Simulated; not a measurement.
# BaOs2Cu2O8, PBE +U: a self-consistent calculation at fixed positions

Program: an electronic-structure code (development build), plane waves with its own PAW datasets. The cell is a known structure type with other elements put in, at an estimated volume. It was generated, and needn't be a real material.

## Input

Lengths are in Å, energies in eV and positions fractional. Keys for the starting density, mixing and convergence are left out.

```yaml
crystal:
  lattice:
    - [2.36758843, 4.100782, 0.0]
    - [-2.36758843, 4.100782, 0.0]
    - [-2.36758843, 1.36692403, 7.64459638]
  atoms:
    - { symbol: Ba, position: [0.5, 0.0, 0.5] }
    - { symbol: Os, position: [0.33117, 0.33766, 0.99351], spin: 2.0 }
    - { symbol: Os, position: [0.66883, 0.66234, 0.00649], spin: 2.0 }
    - { symbol: Cu, position: [0.07358, 0.85284, 0.22074], spin: 1.0 }
    - { symbol: Cu, position: [0.92642, 0.14716, 0.77926], spin: -1.0 }
    - { symbol: O, position: [0.138, 0.724, 0.414] }
    - { symbol: O, position: [0.862, 0.276, 0.586] }
    - { symbol: O, position: [0.06129, 0.20042, 0.15537] }
    - { symbol: O, position: [0.73829, 0.90592, 0.15537] }
    - { symbol: O, position: [0.35579, 0.58292, 0.15537] }
    - { symbol: O, position: [0.93871, 0.79958, 0.84463] }
    - { symbol: O, position: [0.26171, 0.09408, 0.84463] }
    - { symbol: O, position: [0.64421, 0.41708, 0.84463] }
kpoints:
  mp_grid: { grid: [5, 5, 3], shift: [0.0, 0.0, 0.5] }
magnetization:
  spin_polarized: true
scf:
  occupations: { method: fermi_dirac }
hamiltonian:
  pseudopotentials: { kind: paw }
  xc: pbe
  hubbard:
    projectors: all-electron-ortho-atomic
    sites:
      - { species: Cu, l: d, u_eff: 1.78 }
      - { species: Os, l: d, u_eff: 3.53 }
basis:
  ecutwfc: 420
```

## Result

- Free energy: -46477.4841 eV per cell, -3575.1911 eV per atom (its zero depends on the PAW datasets)
- Energy extrapolated to zero smearing: -46477.3661 eV per cell
- Valence electrons: 128
- k-points at the start of the run: 38
- Spin: collinear
- Total spin moment of the cell: about -0.4 μB

Electrons near each atom are the smooth valence density's integral over a sphere (radii in Å: Ba 1.40, Os 1.40, Cu 1.40, O 0.95). The spheres may overlap, only waves up to 11 Å⁻¹ are summed, and the values aren't ionic charges. The spin moments are the program's own, from other spheres that don't overlap.

| Atom | Electrons | Spin moment, μB |
|---|---|---|
| Ba 1 | 7.32 | 0.00 |
| Os 2 | 15.49 | 0.48 |
| Os 3 | 15.49 | 0.48 |
| Cu 4 | 24.39 | -0.38 |
| Cu 5 | 24.39 | -0.38 |
| O 6 | 5.97 | -0.25 |
| O 7 | 5.97 | -0.25 |
| O 8 | 6.02 | -0.02 |
| O 9 | 6.02 | -0.02 |
| O 10 | 6.02 | -0.02 |
| O 11 | 6.02 | -0.02 |
| O 12 | 6.02 | -0.02 |
| O 13 | 6.02 | -0.02 |

Long-wave Fourier components of the smooth valence density, as its integral over the cell times exp(-iG·r), in electrons:

| h k l | d, Å | Re | Im |
|---|---|---|---|
| 0 0 1 | 7.645 | 36.5 | 0.00 |
| 0 1 1 | 4.037 | 21.4 | 0.00 |
| 1 0 0 | 4.037 | 21.4 | 0.00 |
| 1 1 0 | 4.037 | 21.4 | 0.00 |
| 1 1 1 | 3.861 | 13.4 | 0.00 |
| 0 1 0 | 3.861 | 13.4 | 0.00 |
| 1 0 -1 | 3.861 | 13.4 | 0.00 |
| 0 0 2 | 3.822 | -8.83 | 0.00 |
| 0 1 2 | 3.335 | -22.2 | 0.00 |
| 1 1 -1 | 3.335 | -22.2 | 0.00 |
| 1 0 1 | 3.335 | -22.2 | 0.00 |
| 0 1 -1 | 3.057 | -36.0 | 0.00 |
| 1 0 -2 | 3.057 | -36.0 | 0.00 |
| 1 1 2 | 3.057 | -36.0 | 0.00 |

This state isn't known to be the ground state.
